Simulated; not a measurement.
# Fe6Li4H4Ti2, PBE: a self-consistent calculation at fixed positions

Program: an electronic-structure code (development build), plane waves with its own PAW datasets. The cell is a stack of two films. It was generated, and needn't be a real material.

## Input

Lengths are in Å, energies in eV and positions fractional. Keys for the starting density, mixing and convergence are left out.

```yaml
crystal:
  lattice:
    - [2.841043, -0.030884, -0.003393]
    - [0.059768, -5.60718, -0.025403]
    - [-0.011385, 0.04405, 9.591584]
  atoms:
    - { symbol: Fe, position: [0.035828, 0.132267, 0.099469] }
    - { symbol: Fe, position: [0.534329, 0.116172, 0.395924] }
    - { symbol: Fe, position: [0.512885, 0.623242, 0.346812] }
    - { symbol: Fe, position: [0.006711, 0.632995, 0.144765] }
    - { symbol: Li, position: [0.998282, 0.318051, 0.280237] }
    - { symbol: Li, position: [0.513066, 0.938368, 0.210557] }
    - { symbol: Li, position: [0.530279, 0.442877, 0.037433] }
    - { symbol: Li, position: [0.002503, 0.822767, 0.45841] }
    - { symbol: H, position: [0.298604, 0.086638, 0.84743] }
    - { symbol: Ti, position: [0.813479, 0.339962, 0.864507] }
    - { symbol: Ti, position: [0.805408, 0.839982, 0.832534] }
    - { symbol: H, position: [0.307175, 0.833066, 0.642344] }
    - { symbol: H, position: [0.824317, 0.340567, 0.644357] }
    - { symbol: H, position: [0.296521, 0.588527, 0.84939] }
    - { symbol: Fe, position: [0.316561, 0.554744, 0.630912] }
    - { symbol: Fe, position: [0.295596, 0.117712, 0.655455] }
kpoints:
  mp_grid: { grid: [6, 3, 2], shift: [0.5, 0.0, 0.0] }
magnetization:
  spin_polarized: false
scf:
  occupations: { method: fermi_dirac }
  lower_state_search: "off"
hamiltonian:
  pseudopotentials: { kind: paw }
  xc: pbe
basis:
  ecutwfc: 420
```

## Result

- Free energy: -32752.5423 eV per cell, -2047.0339 eV per atom (its zero depends on the PAW datasets)
- Energy extrapolated to zero smearing: -32752.1825 eV per cell
- Valence electrons: 136
- k-points at the start of the run: 18
- Spin: not polarised

Electrons near each atom are the smooth valence density's integral over a sphere (radii in Å: Fe 1.40, Li 1.40, H 0.66, Ti 1.40). The spheres may overlap, only waves up to 11 Å⁻¹ are summed, and the values aren't ionic charges.

| Atom | Electrons |
|---|---|
| Fe 1 | 15.66 |
| Fe 2 | 15.58 |
| Fe 3 | 15.76 |
| Fe 4 | 15.80 |
| Li 5 | 4.38 |
| Li 6 | 4.48 |
| Li 7 | 4.69 |
| Li 8 | 3.99 |
| H 9 | 0.71 |
| Ti 10 | 11.25 |
| Ti 11 | 10.98 |
| H 12 | 0.77 |
| H 13 | 0.67 |
| H 14 | 0.70 |
| Fe 15 | 15.80 |
| Fe 16 | 15.98 |

Long-wave Fourier components of the smooth valence density, as its integral over the cell times exp(-iG·r), in electrons:

| h k l | d, Å | Re | Im |
|---|---|---|---|
| 0 0 1 | 9.591 | -5.03 | -4.71 |
| 0 1 0 | 5.606 | -2.41 | -4.31 |
| 0 1 -1 | 4.859 | -7.81 | -4.14 |
| 0 1 1 | 4.821 | 6.05 | 0.45 |
| 0 0 2 | 4.796 | -13.7 | -9.33 |
| 0 1 -2 | 3.661 | 6.95 | -11.7 |
| 0 1 2 | 3.628 | 1.37 | -4.69 |
| 0 0 3 | 3.197 | 8.20 | -14.6 |
| 1 0 0 | 2.841 | -2.74 | -8.19 |
| 0 2 0 | 2.803 | 3.30 | -43.9 |
| 0 1 -3 | 2.788 | 1.12 | 6.77 |
| 0 1 3 | 2.766 | -9.22 | -23.9 |
| 1 0 -1 | 2.725 | 25.5 | 16.4 |
| 1 0 1 | 2.722 | 39.9 | 13.4 |

This state isn't known to be the ground state.
